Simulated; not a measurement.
# CrCaF6, r2SCAN: a self-consistent calculation at fixed positions

Program: an electronic-structure code (development build), plane waves with its own PAW datasets. The cell matches entry 1525280 of the Crystallography Open Database, at 0.971 times its volume per atom.

## Input

Lengths are in Å, energies in eV and positions fractional. Keys for the starting density, mixing and convergence are left out.

```yaml
crystal:
  lattice:
    - [2.64192649, 1.52531646, 4.67156572]
    - [-2.64192649, 1.52531646, 4.67156572]
    - [0.0, -3.05063292, 4.67156572]
  atoms:
    - { symbol: Cr, position: [0.0, 0.0, 0.0] }
    - { symbol: Ca, position: [0.5, 0.5, 0.5] }
    - { symbol: F, position: [0.22, 0.63, 0.925] }
    - { symbol: F, position: [0.925, 0.22, 0.63] }
    - { symbol: F, position: [0.63, 0.925, 0.22] }
    - { symbol: F, position: [0.78, 0.37, 0.075] }
    - { symbol: F, position: [0.075, 0.78, 0.37] }
    - { symbol: F, position: [0.37, 0.075, 0.78] }
kpoints:
  mp_grid: { grid: [4, 4, 4], shift: [0.0, 0.0, 0.0] }
magnetization:
  spin_polarized: true
scf:
  occupations: { method: fermi_dirac }
hamiltonian:
  pseudopotentials: { kind: paw }
  xc: r2scan
basis:
  ecutwfc: 500
```

## Result

- Free energy: -10071.8836 eV per cell, -1258.9854 eV per atom (its zero depends on the PAW datasets)
- Energy extrapolated to zero smearing: -10071.8744 eV per cell
- Valence electrons: 66
- k-points at the start of the run: 14
- Spin: collinear
- Total spin moment of the cell: about 2.0 μB

Electrons near each atom are the smooth valence density's integral over a sphere (radii in Å: Cr 1.40, Ca 1.40, F 0.96). The spheres may overlap, only waves up to 11 Å⁻¹ are summed, and the values aren't ionic charges. The spin moments are the program's own, from other spheres that don't overlap.

| Atom | Electrons | Spin moment, μB |
|---|---|---|
| Cr 1 | 14.43 | 1.69 |
| Ca 2 | 8.49 | 0.00 |
| F 3 | 6.73 | 0.00 |
| F 4 | 6.73 | 0.00 |
| F 5 | 6.73 | 0.00 |
| F 6 | 6.73 | 0.00 |
| F 7 | 6.73 | 0.00 |
| F 8 | 6.73 | 0.00 |

Long-wave Fourier components of the smooth valence density, as its integral over the cell times exp(-iG·r), in electrons:

| h k l | d, Å | Re | Im |
|---|---|---|---|
| 1 1 1 | 4.672 | 9.85 | 0.00 |
| 0 0 1 | 4.350 | 8.72 | 0.00 |
| 0 1 0 | 4.350 | 8.72 | 0.00 |
| 1 0 0 | 4.350 | 8.72 | 0.00 |
| 1 0 1 | 3.831 | 20.0 | 0.00 |
| 1 1 0 | 3.831 | 20.0 | 0.00 |
| 0 1 1 | 3.831 | 20.0 | 0.00 |
| 2 1 1 | 2.782 | 12.5 | 0.00 |
| 1 1 2 | 2.782 | 12.5 | 0.00 |
| 1 2 1 | 2.782 | 12.5 | 0.00 |
| 0 1 -1 | 2.642 | -0.92 | 0.00 |
| 1 0 -1 | 2.642 | -0.92 | 0.00 |
| 1 -1 0 | 2.642 | -0.92 | 0.00 |
| 2 1 2 | 2.390 | 0.22 | 0.00 |

This state isn't known to be the ground state.
